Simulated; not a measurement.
# TmCl5, r2SCAN: a self-consistent calculation at fixed positions

Program: an electronic-structure code (development build), plane waves with its own PAW datasets. The system is an isolated atom, molecule or cluster in a periodic box.

## Input

Lengths are in Å, energies in eV and positions fractional. Keys for the starting density, mixing and convergence are left out.

```yaml
crystal:
  lattice:
    - [17.084789, 0.0, 0.0]
    - [0.0, 17.084789, 0.0]
    - [0.0, 0.0, 17.084789]
  atoms:
    - { symbol: Tm, position: [0.5, 0.5, 0.5], spin: 2 }
    - { symbol: Cl, position: [0.657279135, 0.5, 0.5] }
    - { symbol: Cl, position: [0.421360433, 0.636207726, 0.5] }
    - { symbol: Cl, position: [0.421360433, 0.363792274, 0.5] }
    - { symbol: Cl, position: [0.5, 0.5, 0.657279135] }
    - { symbol: Cl, position: [0.5, 0.5, 0.342720865] }
kpoints:
  mp_grid: { grid: [1, 1, 1], shift: [0.0, 0.0, 0.0] }
magnetization:
  spin_polarized: true
scf:
  occupations: { method: gaussian, width: 0.0146 }
hamiltonian:
  pseudopotentials: { kind: paw }
  xc: r2scan
basis:
  ecutwfc: 500
```

## Result

- Free energy: -18346.8088 eV per cell, -3057.8015 eV per atom (its zero depends on the PAW datasets)
- Energy extrapolated to zero smearing: -18346.8088 eV per cell
- Valence electrons: 58
- k-points at the start of the run: 1
- Spin: collinear
- Total spin moment of the cell: about 4.0 μB

Electrons near each atom are the smooth valence density's integral over a sphere (radii in Å: Tm 1.40, Cl 1.28). The spheres may overlap, only waves up to 11 Å⁻¹ are summed, and the values aren't ionic charges. The spin moments are the program's own, from other spheres that don't overlap.

| Atom | Electrons | Spin moment, μB |
|---|---|---|
| Tm 1 | 20.51 | 1.88 |
| Cl 2 | 6.05 | 0.35 |
| Cl 3 | 6.05 | 0.35 |
| Cl 4 | 6.05 | 0.35 |
| Cl 5 | 6.04 | 0.38 |
| Cl 6 | 6.04 | 0.38 |

Long-wave Fourier components of the smooth valence density, as its integral over the cell times exp(-iG·r), in electrons:

| h k l | d, Å | Re | Im |
|---|---|---|---|
| 0 0 1 | 17.085 | -50.6 | 0.00 |
| 0 1 0 | 17.085 | -52.1 | 0.00 |
| 1 0 0 | 17.085 | -52.1 | -0.79 |
| 0 1 1 | 12.081 | 45.0 | 0.00 |
| 0 1 -1 | 12.081 | 45.0 | 0.00 |
| 1 0 1 | 12.081 | 45.0 | 0.77 |
| 1 0 -1 | 12.081 | 45.0 | 0.77 |
| 1 1 0 | 12.081 | 46.9 | -1.44 |
| 1 -1 0 | 12.081 | 46.9 | -1.44 |
| 1 1 1 | 9.864 | -40.1 | 1.41 |
| 1 1 -1 | 9.864 | -40.1 | 1.41 |
| 1 -1 1 | 9.864 | -40.1 | 1.41 |
| 1 -1 -1 | 9.864 | -40.1 | 1.41 |
| 0 0 2 | 8.542 | 35.5 | 0.00 |

This state isn't known to be the ground state.
